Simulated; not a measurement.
# Cl2Sr2F2, BLYP: a self-consistent calculation at fixed positions

Program: an electronic-structure code (development build), plane waves with its own PAW datasets. The cell is a crystal's, with a point defect. It was generated, and needn't be a real material.

## Input

Lengths are in Å, energies in eV and positions fractional. Keys for the starting density, mixing and convergence are left out.

```yaml
crystal:
  lattice:
    - [4.25978, 0.001248, -0.004291]
    - [0.001248, 4.250768, -9.1e-05]
    - [-0.007236, -0.000153, 7.164626]
  atoms:
    - { symbol: Cl, position: [0.248424, 0.240895, 0.203961] }
    - { symbol: Sr, position: [0.75378, 0.663287, 0.769807] }
    - { symbol: F, position: [0.766021, 0.249497, 0.985337] }
    - { symbol: F, position: [0.334392, 0.717859, 0.005043] }
    - { symbol: Cl, position: [0.231452, 0.263245, 0.614635] }
    - { symbol: Sr, position: [0.792219, 0.717035, 0.350842] }
kpoints:
  mp_grid: { grid: [4, 4, 3], shift: [0.5, 0.0, 0.0] }
magnetization:
  spin_polarized: false
scf:
  occupations: { method: fermi_dirac }
  lower_state_search: "off"
hamiltonian:
  pseudopotentials: { kind: paw }
  xc: blyp
total_charge: 2
basis:
  ecutwfc: 420
```

## Result

- Free energy: -10922.4530 eV per cell, -1820.4088 eV per atom (its zero depends on the PAW datasets)
- Energy extrapolated to zero smearing: -10922.3582 eV per cell
- Valence electrons: 46
- k-points at the start of the run: 24
- Spin: not polarised

Electrons near each atom are the smooth valence density's integral over a sphere (radii in Å: Cl 1.28, Sr 1.40, F 0.96). The spheres may overlap, only waves up to 11 Å⁻¹ are summed, and the values aren't ionic charges.

| Atom | Electrons |
|---|---|
| Cl 1 | 5.82 |
| Sr 2 | 7.93 |
| F 3 | 6.52 |
| F 4 | 6.49 |
| Cl 5 | 6.04 |
| Sr 6 | 7.81 |

Long-wave Fourier components of the smooth valence density, as its integral over the cell times exp(-iG·r), in electrons:

| h k l | d, Å | Re | Im |
|---|---|---|---|
| 0 0 1 | 7.165 | 6.92 | 0.22 |
| 1 0 0 | 4.260 | -0.06 | 3.48 |
| 0 1 0 | 4.251 | -6.01 | 1.63 |
| 1 0 -1 | 3.665 | -0.47 | 1.02 |
| 1 0 1 | 3.658 | -6.91 | -0.19 |
| 0 1 -1 | 3.656 | 0.45 | 1.81 |
| 0 1 1 | 3.656 | -1.33 | -3.05 |
| 0 0 2 | 3.582 | 1.66 | 0.81 |
| 1 1 0 | 3.010 | -4.88 | -4.71 |
| 1 -1 0 | 3.008 | 5.28 | 0.17 |
| 1 1 -1 | 2.776 | 11.6 | -3.49 |
| 1 -1 -1 | 2.775 | -12.6 | 5.08 |
| 1 1 1 | 2.773 | 15.9 | -1.70 |
| 1 -1 1 | 2.772 | -12.1 | 3.67 |

This state isn't known to be the ground state.
